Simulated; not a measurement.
# NaZn4As2, revPBE: a self-consistent calculation at fixed positions

Program: an electronic-structure code (development build), plane waves with its own PAW datasets. The cell is a crystal's, with a point defect. It was generated, and needn't be a real material.

## Input

Lengths are in Å, energies in eV and positions fractional. Keys for the starting density, mixing and convergence are left out.

```yaml
crystal:
  lattice:
    - [2.003773, 3.519553, 0.02383]
    - [-2.032837, 3.536333, 0.00604]
    - [0.056424, -2.306657, 10.646222]
  atoms:
    - { symbol: Na, position: [0.475938, 0.510478, 0.465861] }
    - { symbol: Zn, position: [0.11363, 0.13195, 0.284819] }
    - { symbol: Zn, position: [0.928489, 0.887172, 0.716221] }
    - { symbol: Zn, position: [0.373548, 0.278598, 0.924186] }
    - { symbol: Zn, position: [0.765037, 0.712475, 0.094556] }
    - { symbol: As, position: [0.175848, 0.258744, 0.69291] }
    - { symbol: As, position: [0.011753, 0.939841, 0.98562] }
kpoints:
  mp_grid: { grid: [5, 5, 2], shift: [0.0, 0.5, 0.0] }
magnetization:
  spin_polarized: false
scf:
  occupations: { method: fermi_dirac, width: 0.0537 }
  lower_state_search: "off"
hamiltonian:
  pseudopotentials: { kind: paw }
  xc: revpbe
basis:
  ecutwfc: 420
```

## Result

- Free energy: -24499.7579 eV per cell, -3499.9654 eV per atom (its zero depends on the PAW datasets)
- Energy extrapolated to zero smearing: -24499.7482 eV per cell
- Valence electrons: 87
- k-points at the start of the run: 26
- Spin: not polarised

Electrons near each atom are the smooth valence density's integral over a sphere (radii in Å: Na 1.40, Zn 1.40, As 1.40). The spheres may overlap, only waves up to 11 Å⁻¹ are summed, and the values aren't ionic charges.

| Atom | Electrons |
|---|---|
| Na 1 | 8.21 |
| Zn 2 | 10.93 |
| Zn 3 | 11.56 |
| Zn 4 | 11.52 |
| Zn 5 | 11.23 |
| As 6 | 14.37 |
| As 7 | 14.39 |

Long-wave Fourier components of the smooth valence density, as its integral over the cell times exp(-iG·r), in electrons:

| h k l | d, Å | Re | Im |
|---|---|---|---|
| 0 0 1 | 10.656 | 15.8 | 11.8 |
| 0 0 2 | 5.328 | 0.92 | -4.02 |
| 0 0 3 | 3.552 | 25.4 | -6.52 |
| 1 1 -1 | 3.503 | 11.5 | 14.2 |
| 0 1 0 | 3.494 | 12.0 | -7.43 |
| 1 0 0 | 3.475 | 18.6 | -11.2 |
| 1 1 0 | 3.451 | -2.98 | 4.81 |
| 0 1 -1 | 3.437 | 4.43 | 4.05 |
| 1 0 -1 | 3.402 | 0.38 | 0.94 |
| 1 1 -2 | 3.217 | 17.4 | -2.44 |
| 0 1 1 | 3.214 | 17.3 | 9.70 |
| 1 0 1 | 3.213 | 14.7 | 10.5 |
| 1 1 1 | 3.100 | -21.8 | 5.71 |
| 0 1 -2 | 3.086 | -20.9 | 11.0 |

This state isn't known to be the ground state.
